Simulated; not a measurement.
# RbCdN3O6Te, r2SCAN: a self-consistent calculation at fixed positions

Program: an electronic-structure code (development build), plane waves with its own PAW datasets. The cell is a crystal's, with a point defect. It was generated, and needn't be a real material.

## Input

Lengths are in Å, energies in eV and positions fractional. Keys for the starting density, mixing and convergence are left out.

```yaml
crystal:
  lattice:
    - [5.803503, -0.088112, -0.125997]
    - [-0.088112, 5.988375, -0.002722]
    - [-0.125997, -0.002722, 6.007193]
  atoms:
    - { symbol: Rb, position: [0.977328, 0.988268, 0.002989] }
    - { symbol: Cd, position: [0.48801, 0.524009, 0.484011] }
    - { symbol: "N", position: [0.014118, 0.493784, 0.485187] }
    - { symbol: "N", position: [0.496743, 0.005371, 0.487394] }
    - { symbol: "N", position: [0.490006, 0.526411, 0.985679] }
    - { symbol: O, position: [0.993814, 0.244254, 0.481946] }
    - { symbol: O, position: [0.99942, 0.791802, 0.50598] }
    - { symbol: O, position: [0.513146, 0.977884, 0.251158] }
    - { symbol: O, position: [0.512715, 0.007904, 0.737833] }
    - { symbol: O, position: [0.251389, 0.520178, 0.96751] }
    - { symbol: O, position: [0.732125, 0.495663, 0.976364] }
    - { symbol: Te, position: [0.54024, 0.236002, 0.158746] }
kpoints:
  mp_grid: { grid: [3, 3, 3], shift: [0.0, 0.0, 0.5] }
magnetization:
  spin_polarized: false
scf:
  occupations: { method: gaussian, width: 0.1245 }
  lower_state_search: "off"
hamiltonian:
  pseudopotentials: { kind: paw }
  xc: r2scan
basis:
  ecutwfc: 500
```

## Result

- Free energy: -23074.3327 eV per cell, -1922.8611 eV per atom (its zero depends on the PAW datasets)
- Energy extrapolated to zero smearing: -23074.2777 eV per cell
- Valence electrons: 96
- k-points at the start of the run: 14
- Spin: not polarised

Electrons near each atom are the smooth valence density's integral over a sphere (radii in Å: Rb 1.40, Cd 1.40, N 1.02, O 0.95, Te 1.40). The spheres may overlap, only waves up to 11 Å⁻¹ are summed, and the values aren't ionic charges.

| Atom | Electrons |
|---|---|
| Rb 1 | 7.46 |
| Cd 2 | 18.48 |
| N 3 | 4.49 |
| N 4 | 4.94 |
| N 5 | 5.32 |
| O 6 | 5.46 |
| O 7 | 5.29 |
| O 8 | 6.05 |
| O 9 | 5.47 |
| O 10 | 5.64 |
| O 11 | 5.61 |
| Te 12 | 15.22 |

Long-wave Fourier components of the smooth valence density, as its integral over the cell times exp(-iG·r), in electrons:

| h k l | d, Å | Re | Im |
|---|---|---|---|
| 0 0 1 | 6.003 | -8.39 | -12.0 |
| 0 1 0 | 5.986 | -11.9 | -8.92 |
| 1 0 0 | 5.798 | -28.4 | 3.32 |
| 1 0 -1 | 4.262 | -1.66 | -6.58 |
| 0 1 -1 | 4.243 | 15.8 | -5.47 |
| 0 1 1 | 4.235 | -3.40 | -7.80 |
| 1 -1 0 | 4.228 | 4.37 | -4.54 |
| 1 1 0 | 4.104 | 12.3 | 11.8 |
| 1 0 1 | 4.084 | 3.70 | 13.6 |
| 1 -1 -1 | 3.506 | 4.80 | -9.75 |
| 1 1 -1 | 3.439 | -4.98 | 8.96 |
| 1 -1 1 | 3.409 | -8.48 | -5.55 |
| 1 1 1 | 3.339 | 8.11 | 4.79 |
| 0 0 2 | 3.002 | 30.8 | -1.22 |

This state isn't known to be the ground state.
